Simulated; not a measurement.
# Ge4Ba4Ga4H4, PBE: a self-consistent calculation at fixed positions

Program: an electronic-structure code (development build), plane waves with its own PAW datasets. The cell is strained, with displaced atoms. It was generated, and needn't be a real material.

## Input

Lengths are in Å, energies in eV and positions fractional. Keys for the starting density, mixing and convergence are left out.

```yaml
crystal:
  lattice:
    - [6.545835, 3.787853, 0.000596]
    - [-4.371856, 7.589505, -0.013176]
    - [0.004301, -0.006625, 5.244638]
  atoms:
    - { symbol: Ge, position: [0.165128, 0.250169, 0.451004] }
    - { symbol: Ge, position: [0.17081, 0.745991, 0.452429] }
    - { symbol: Ge, position: [0.671604, 0.000857, 0.45176] }
    - { symbol: Ge, position: [0.669895, 0.495054, 0.442423] }
    - { symbol: Ba, position: [0.001201, 0.999139, 0.99691] }
    - { symbol: Ba, position: [0.000346, 0.502718, 0.016678] }
    - { symbol: Ba, position: [0.495932, 0.749338, 0.994155] }
    - { symbol: Ba, position: [0.50113, 0.253083, 0.006039] }
    - { symbol: Ga, position: [0.329749, 0.513444, 0.555334] }
    - { symbol: Ga, position: [0.33793, 0.999678, 0.534763] }
    - { symbol: Ga, position: [0.820581, 0.252022, 0.537851] }
    - { symbol: Ga, position: [0.826476, 0.742224, 0.546181] }
    - { symbol: H, position: [0.34436, 0.49062, 0.876987] }
    - { symbol: H, position: [0.326263, 0.002425, 0.876579] }
    - { symbol: H, position: [0.832847, 0.25603, 0.878712] }
    - { symbol: H, position: [0.832727, 0.750706, 0.884457] }
kpoints:
  mp_grid: { grid: [3, 2, 4], shift: [0.0, 0.5, 0.5] }
magnetization:
  spin_polarized: false
scf:
  occupations: { method: fermi_dirac }
  lower_state_search: "off"
hamiltonian:
  pseudopotentials: { kind: paw }
  xc: pbe
basis:
  ecutwfc: 420
```

## Result

- Free energy: -56181.6822 eV per cell, -3511.3551 eV per atom (its zero depends on the PAW datasets)
- Energy extrapolated to zero smearing: -56181.6786 eV per cell
- Valence electrons: 152
- k-points at the start of the run: 12
- Spin: not polarised

Electrons near each atom are the smooth valence density's integral over a sphere (radii in Å: Ge 1.40, Ba 1.40, Ga 1.40, H 0.66). The spheres may overlap, only waves up to 11 Å⁻¹ are summed, and the values aren't ionic charges.

| Atom | Electrons |
|---|---|
| Ge 1 | 12.90 |
| Ge 2 | 12.98 |
| Ge 3 | 12.97 |
| Ge 4 | 13.00 |
| Ba 5 | 7.36 |
| Ba 6 | 7.37 |
| Ba 7 | 7.37 |
| Ba 8 | 7.37 |
| Ga 9 | 12.14 |
| Ga 10 | 12.08 |
| Ga 11 | 12.12 |
| Ga 12 | 12.08 |
| H 13 | 0.68 |
| H 14 | 0.66 |
| H 15 | 0.66 |
| H 16 | 0.67 |

Long-wave Fourier components of the smooth valence density, as its integral over the cell times exp(-iG·r), in electrons:

| h k l | d, Å | Re | Im |
|---|---|---|---|
| 0 1 0 | 8.759 | -1.28 | 0.66 |
| 1 0 0 | 7.563 | -0.99 | 0.74 |
| 1 1 0 | 5.730 | 1.19 | -0.22 |
| 1 -1 0 | 5.719 | -2.51 | -0.05 |
| 0 0 1 | 5.245 | -60.4 | -1.20 |
| 0 1 -1 | 4.506 | 1.63 | -0.22 |
| 0 1 1 | 4.494 | -1.30 | -0.30 |
| 0 2 0 | 4.379 | -0.12 | -2.31 |
| 1 0 1 | 4.310 | 1.46 | -1.64 |
| 1 0 -1 | 4.309 | -0.17 | -0.08 |
| 1 1 -1 | 3.872 | 1.05 | -0.07 |
| 1 -1 1 | 3.869 | 1.20 | 0.71 |
| 1 1 1 | 3.865 | -1.49 | 1.03 |
| 1 -1 -1 | 3.861 | 4.19 | -1.42 |

This state isn't known to be the ground state.
